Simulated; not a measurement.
# P2Zn2K2, BLYP: a self-consistent calculation at fixed positions

Program: an electronic-structure code (development build), plane waves with its own PAW datasets. The cell matches entry 7221374 of the Crystallography Open Database, at 1.028 times its volume per atom.

## Input

Lengths are in Å, energies in eV and positions fractional. Keys for the starting density, mixing and convergence are left out.

```yaml
crystal:
  lattice:
    - [4.12715289, 0.0, 0.0]
    - [-2.06357645, 3.57421531, 0.0]
    - [0.0, 0.0, 10.2321101]
  atoms:
    - { symbol: P, position: [0.3333, 0.6667, 0.25] }
    - { symbol: P, position: [0.6666, 0.3333, 0.75] }
    - { symbol: Zn, position: [0.3333, 0.6667, 0.75] }
    - { symbol: Zn, position: [0.6666, 0.3333, 0.25] }
    - { symbol: K, position: [0.0, 0.0, 0.0] }
    - { symbol: K, position: [0.0, 0.0, 0.5] }
kpoints:
  mp_grid: { grid: [5, 5, 2], shift: [0.0, 0.0, 0.0] }
magnetization:
  spin_polarized: false
scf:
  occupations: { method: fermi_dirac, width: 0.1024 }
hamiltonian:
  pseudopotentials: { kind: paw }
  xc: blyp
basis:
  ecutwfc: 420
```

## Result

- Free energy: -11266.7035 eV per cell, -1877.7839 eV per atom (its zero depends on the PAW datasets)
- Energy extrapolated to zero smearing: -11266.7025 eV per cell
- Valence electrons: 52
- k-points at the start of the run: 18
- Spin: not polarised

Electrons near each atom are the smooth valence density's integral over a sphere (radii in Å: P 1.39, Zn 1.40, K 1.40). The spheres may overlap, only waves up to 11 Å⁻¹ are summed, and the values aren't ionic charges.

| Atom | Electrons |
|---|---|
| P 1 | 4.54 |
| P 2 | 4.54 |
| Zn 3 | 11.37 |
| Zn 4 | 11.37 |
| K 5 | 7.84 |
| K 6 | 7.84 |

Long-wave Fourier components of the smooth valence density, as its integral over the cell times exp(-iG·r), in electrons:

| h k l | d, Å | Re | Im |
|---|---|---|---|
| 0 0 2 | 5.116 | -14.2 | 0.00 |
| 1 -1 0 | 3.574 | -0.14 | 0.00 |
| 1 0 0 | 3.574 | -0.14 | 0.00 |
| 0 1 0 | 3.574 | -0.13 | 0.00 |
| 1 -1 1 | 3.374 | -11.4 | 0.00 |
| 1 -1 -1 | 3.374 | 11.4 | 0.00 |
| 1 0 1 | 3.374 | 11.4 | 0.00 |
| 1 0 -1 | 3.374 | -11.4 | 0.00 |
| 0 1 1 | 3.374 | -11.4 | 0.00 |
| 0 1 -1 | 3.374 | 11.4 | 0.00 |
| 1 0 2 | 2.930 | 20.0 | 0.00 |
| 1 0 -2 | 2.930 | 20.0 | 0.00 |
| 1 -1 2 | 2.930 | 20.0 | 0.00 |
| 1 -1 -2 | 2.930 | 20.0 | 0.00 |

This state isn't known to be the ground state.
